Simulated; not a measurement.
# Sr2SeBrPt2, PBE: a self-consistent calculation at fixed positions

Program: an electronic-structure code (development build), plane waves with its own PAW datasets. The cell is a known structure type with other elements put in, at an estimated volume. It was generated, and needn't be a real material.

## Input

Lengths are in Å, energies in eV and positions fractional. Keys for the starting density, mixing and convergence are left out.

```yaml
crystal:
  lattice:
    - [2.152073, 3.727497, 0.0]
    - [-2.152073, 3.727497, 0.0]
    - [-2.152073, 1.242495, 10.166526]
  atoms:
    - { symbol: Sr, position: [0.7467, 0.5066, 0.2401] }
    - { symbol: Sr, position: [0.2533, 0.4934, 0.7599] }
    - { symbol: Se, position: [0.5, 0.0, 0.5] }
    - { symbol: Br, position: [0.0, 0.0, 0.0] }
    - { symbol: Pt, position: [0.436, 0.128, 0.308] }
    - { symbol: Pt, position: [0.564, 0.872, 0.692] }
kpoints:
  mp_grid: { grid: [5, 5, 2], shift: [0.0, 0.0, 0.0] }
magnetization:
  spin_polarized: false
scf:
  occupations: { method: fermi_dirac }
  lower_state_search: "off"
hamiltonian:
  pseudopotentials: { kind: paw }
  xc: pbe
basis:
  ecutwfc: 420
```

## Result

- Free energy: -40383.5405 eV per cell, -6730.5901 eV per atom (its zero depends on the PAW datasets)
- Energy extrapolated to zero smearing: -40383.4611 eV per cell
- Valence electrons: 79
- k-points at the start of the run: 18
- Spin: not polarised

Electrons near each atom are the smooth valence density's integral over a sphere (radii in Å: Sr 1.40, Se 1.40, Br 1.40, Pt 1.40). The spheres may overlap, only waves up to 11 Å⁻¹ are summed, and the values aren't ionic charges.

| Atom | Electrons |
|---|---|
| Sr 1 | 8.40 |
| Sr 2 | 8.40 |
| Se 3 | 17.02 |
| Br 4 | 6.04 |
| Pt 5 | 17.83 |
| Pt 6 | 17.83 |

Long-wave Fourier components of the smooth valence density, as its integral over the cell times exp(-iG·r), in electrons:

| h k l | d, Å | Re | Im |
|---|---|---|---|
| 0 0 1 | 10.166 | -20.0 | 0.00 |
| 0 0 2 | 5.083 | -17.8 | 0.00 |
| 1 1 0 | 3.700 | -32.1 | 0.00 |
| 1 0 0 | 3.700 | -32.1 | 0.00 |
| 0 1 1 | 3.700 | -32.1 | 0.00 |
| 1 1 1 | 3.621 | 22.2 | 0.00 |
| 0 1 0 | 3.621 | 22.2 | 0.00 |
| 1 0 -1 | 3.621 | 22.2 | 0.00 |
| 0 0 3 | 3.389 | 11.5 | 0.00 |
| 1 0 1 | 3.349 | 24.5 | 0.00 |
| 1 1 -1 | 3.349 | 24.5 | 0.00 |
| 0 1 2 | 3.349 | 24.5 | 0.00 |
| 0 1 -1 | 3.181 | 0.71 | 0.00 |
| 1 1 2 | 3.181 | 0.71 | 0.00 |

This state isn't known to be the ground state.
